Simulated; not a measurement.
# Rb3VO8C, r2SCAN: a self-consistent calculation at fixed positions

Program: an electronic-structure code (development build), plane waves with its own PAW datasets. The cell is a slab in vacuum. It was generated, and needn't be a real material.

## Input

Lengths are in Å, energies in eV and positions fractional. Keys for the starting density, mixing and convergence are left out.

```yaml
crystal:
  lattice:
    - [7.370526, 0.0, 0.0]
    - [0.394667, -7.391654, 0.0]
    - [0.0, 0.0, 13.587667]
  atoms:
    - { symbol: Rb, position: [0.165887, 0.596647, 0.263392] }
    - { symbol: Rb, position: [0.603617, 0.155208, 0.261347] }
    - { symbol: Rb, position: [0.037701, 0.048701, 0.084591] }
    - { symbol: V, position: [0.495259, 0.488927, 0.050926] }
    - { symbol: O, position: [0.348467, 0.341024, 0.089206] }
    - { symbol: O, position: [0.238702, 0.996999, 0.292545] }
    - { symbol: O, position: [0.979145, 0.235704, 0.282483] }
    - { symbol: O, position: [0.57113, 0.569027, 0.183452] }
    - { symbol: O, position: [0.778826, 0.778156, 0.221028] }
    - { symbol: O, position: [0.708164, 0.709445, 0.070084] }
    - { symbol: O, position: [0.712588, 0.319791, 0.042242] }
    - { symbol: O, position: [0.325366, 0.719354, 0.047906] }
    - { symbol: C, position: [0.694933, 0.687869, 0.158309] }
kpoints:
  mp_grid: { grid: [3, 3, 1], shift: [0.5, 0.5, 0.0] }
magnetization:
  spin_polarized: false
scf:
  occupations: { method: fermi_dirac }
  lower_state_search: "off"
hamiltonian:
  pseudopotentials: { kind: paw }
  xc: r2scan
basis:
  ecutwfc: 500
```

## Result

- Free energy: -17542.1593 eV per cell, -1349.3969 eV per atom (its zero depends on the PAW datasets)
- Energy extrapolated to zero smearing: -17541.9127 eV per cell
- Valence electrons: 92
- k-points at the start of the run: 5
- Spin: not polarised

Electrons near each atom are the smooth valence density's integral over a sphere (radii in Å: Rb 1.40, V 1.40, O 0.95, C 1.06). The spheres may overlap, only waves up to 11 Å⁻¹ are summed, and the values aren't ionic charges.

| Atom | Electrons |
|---|---|
| Rb 1 | 7.43 |
| Rb 2 | 7.44 |
| Rb 3 | 7.43 |
| V 4 | 13.02 |
| O 5 | 5.62 |
| O 6 | 5.21 |
| O 7 | 5.22 |
| O 8 | 5.89 |
| O 9 | 5.93 |
| O 10 | 6.02 |
| O 11 | 5.42 |
| O 12 | 5.38 |
| C 13 | 6.16 |

Long-wave Fourier components of the smooth valence density, as its integral over the cell times exp(-iG·r), in electrons:

| h k l | d, Å | Re | Im |
|---|---|---|---|
| 0 0 1 | 13.588 | 42.7 | -60.4 |
| 0 1 0 | 7.392 | -13.5 | 1.82 |
| 1 0 0 | 7.360 | -14.3 | 3.76 |
| 0 0 2 | 6.794 | -6.81 | -31.1 |
| 0 1 1 | 6.493 | -14.5 | 7.45 |
| 0 1 -1 | 6.493 | -17.8 | -0.25 |
| 1 0 1 | 6.472 | -13.7 | 9.35 |
| 1 0 -1 | 6.472 | -19.0 | 0.90 |
| 1 1 0 | 5.360 | 18.9 | -4.82 |
| 1 -1 0 | 5.082 | 21.2 | 0.21 |
| 0 1 2 | 5.002 | -4.36 | 12.4 |
| 0 1 -2 | 5.002 | -17.7 | -14.7 |
| 1 0 2 | 4.992 | -3.91 | 12.3 |
| 1 0 -2 | 4.992 | -18.9 | -14.4 |

This state isn't known to be the ground state.
